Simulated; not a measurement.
# HoBaFe2O5, a composed functional: a self-consistent calculation at fixed positions

Program: an electronic-structure code (development build), plane waves with its own PAW datasets. The cell matches entry 4113922 of the Crystallography Open Database, at 1.040 times its volume per atom.

## Input

Lengths are in Å, energies in eV and positions fractional. Keys for the starting density, mixing and convergence are left out.

```yaml
crystal:
  lattice:
    - [3.98480792, 0.0, 0.0]
    - [0.0, 3.97035931, 0.0]
    - [0.0, 0.0, 7.66187862]
  atoms:
    - { symbol: Ho, position: [0.0, 0.0, 0.5] }
    - { symbol: Ba, position: [0.0, 0.0, 0.0] }
    - { symbol: Fe, position: [0.5, 0.5, 0.26421] }
    - { symbol: Fe, position: [0.5, 0.5, 0.73579] }
    - { symbol: O, position: [0.5, 0.5, 0.0] }
    - { symbol: O, position: [0.5, 0.0, 0.3143] }
    - { symbol: O, position: [0.5, 0.0, 0.6857] }
    - { symbol: O, position: [0.0, 0.5, 0.3129] }
    - { symbol: O, position: [0.0, 0.5, 0.6871] }
kpoints:
  mp_grid: { grid: [5, 5, 3], shift: [0.0, 0.0, 0.0] }
magnetization:
  spin_polarized: false
scf:
  occupations: { method: fermi_dirac }
  lower_state_search: "off"
hamiltonian:
  pseudopotentials: { kind: paw }
  xc: { exchange: { b88: 0.42, pbe: 0.58 }, correlation: lyp }
basis:
  ecutwfc: 420
```

## Result

- Free energy: -29092.6033 eV per cell, -3232.5115 eV per atom (its zero depends on the PAW datasets)
- Energy extrapolated to zero smearing: -29092.1680 eV per cell
- Valence electrons: 93
- k-points at the start of the run: 18
- Spin: not polarised

Electrons near each atom are the smooth valence density's integral over a sphere (radii in Å: Ho 1.40, Ba 1.40, Fe 1.40, O 0.95). The spheres may overlap, only waves up to 11 Å⁻¹ are summed, and the values aren't ionic charges.

| Atom | Electrons |
|---|---|
| Ho 1 | 18.90 |
| Ba 2 | 7.37 |
| Fe 3 | 15.89 |
| Fe 4 | 15.89 |
| O 5 | 5.61 |
| O 6 | 5.64 |
| O 7 | 5.64 |
| O 8 | 5.64 |
| O 9 | 5.64 |

Long-wave Fourier components of the smooth valence density, as its integral over the cell times exp(-iG·r), in electrons:

| h k l | d, Å | Re | Im |
|---|---|---|---|
| 0 0 1 | 7.662 | -16.9 | 0.00 |
| 1 0 0 | 3.985 | -9.87 | 0.00 |
| 0 1 0 | 3.970 | -9.88 | 0.00 |
| 0 0 2 | 3.831 | -13.6 | 0.00 |
| 1 0 1 | 3.535 | -13.2 | 0.00 |
| 1 0 -1 | 3.535 | -13.2 | 0.00 |
| 0 1 1 | 3.525 | -13.4 | 0.00 |
| 0 1 -1 | 3.525 | -13.4 | 0.00 |
| 1 1 0 | 2.813 | 24.9 | 0.00 |
| 1 -1 0 | 2.813 | 24.9 | 0.00 |
| 1 0 2 | 2.762 | 32.6 | 0.00 |
| 1 0 -2 | 2.762 | 32.6 | 0.00 |
| 0 1 2 | 2.757 | 32.8 | 0.00 |
| 0 1 -2 | 2.757 | 32.8 | 0.00 |

This state isn't known to be the ground state.
